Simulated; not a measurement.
# S2Au3Cs, PBE: a self-consistent calculation at fixed positions

Program: an electronic-structure code (development build), plane waves with its own PAW datasets. The cell is a known structure type with other elements put in, then strained and with its atoms displaced. It was generated, and needn't be a real material.

## Input

Lengths are in Å, energies in eV and positions fractional. Keys for the starting density, mixing and convergence are left out.

```yaml
crystal:
  lattice:
    - [6.192958, -0.046159, 0.055298]
    - [-3.136454, 5.355314, -0.062155]
    - [0.045825, -0.033019, 5.226997]
  atoms:
    - { symbol: S, position: [0.636608, 0.299846, 0.296666] }
    - { symbol: S, position: [0.307659, 0.627717, 0.717243] }
    - { symbol: Au, position: [0.460941, 0.947648, 0.962761] }
    - { symbol: Au, position: [0.984049, 0.496175, 0.015737] }
    - { symbol: Au, position: [0.530379, 0.483387, 0.989493] }
    - { symbol: Cs, position: [0.023424, 0.967296, 0.466799] }
kpoints:
  mp_grid: { grid: [4, 4, 4], shift: [0.5, 0.0, 0.5] }
magnetization:
  spin_polarized: false
scf:
  occupations: { method: fermi_dirac }
  lower_state_search: "off"
hamiltonian:
  pseudopotentials: { kind: paw }
  xc: pbe
basis:
  ecutwfc: 420
```

## Result

- Free energy: -46925.1103 eV per cell, -7820.8517 eV per atom (its zero depends on the PAW datasets)
- Energy extrapolated to zero smearing: -46925.1103 eV per cell
- Valence electrons: 78
- k-points at the start of the run: 32
- Spin: not polarised

Electrons near each atom are the smooth valence density's integral over a sphere (radii in Å: S 1.32, Au 1.40, Cs 1.40). The spheres may overlap, only waves up to 11 Å⁻¹ are summed, and the values aren't ionic charges.

| Atom | Electrons |
|---|---|
| S 1 | 5.47 |
| S 2 | 5.69 |
| Au 3 | 18.03 |
| Au 4 | 17.96 |
| Au 5 | 17.92 |
| Cs 6 | 6.69 |

Long-wave Fourier components of the smooth valence density, as the integral over the cell of the density times exp(-iG·r), in electrons:

| h k l | d, Å | Re | Im |
|---|---|---|---|
| 1 -1 0 | 5.389 | -15.5 | -6.50 |
| 0 1 0 | 5.332 | -15.6 | 3.30 |
| 1 0 0 | 5.320 | -14.1 | -0.96 |
| 0 0 1 | 5.226 | 39.3 | 2.02 |
| 1 -1 1 | 3.793 | -23.5 | -3.81 |
| 0 1 -1 | 3.756 | -11.6 | 0.92 |
| 1 0 1 | 3.745 | -9.73 | -4.00 |
| 1 0 -1 | 3.712 | -22.2 | 6.44 |
| 1 -1 -1 | 3.712 | -10.5 | -0.74 |
| 0 1 1 | 3.709 | -24.2 | 3.47 |
| 1 -2 0 | 3.102 | -2.21 | 6.98 |
| 2 -1 0 | 3.096 | -2.49 | 4.61 |
| 1 1 0 | 3.063 | -1.97 | -6.72 |
| 2 -2 0 | 2.695 | 29.1 | -7.35 |

This state isn't known to be the ground state.
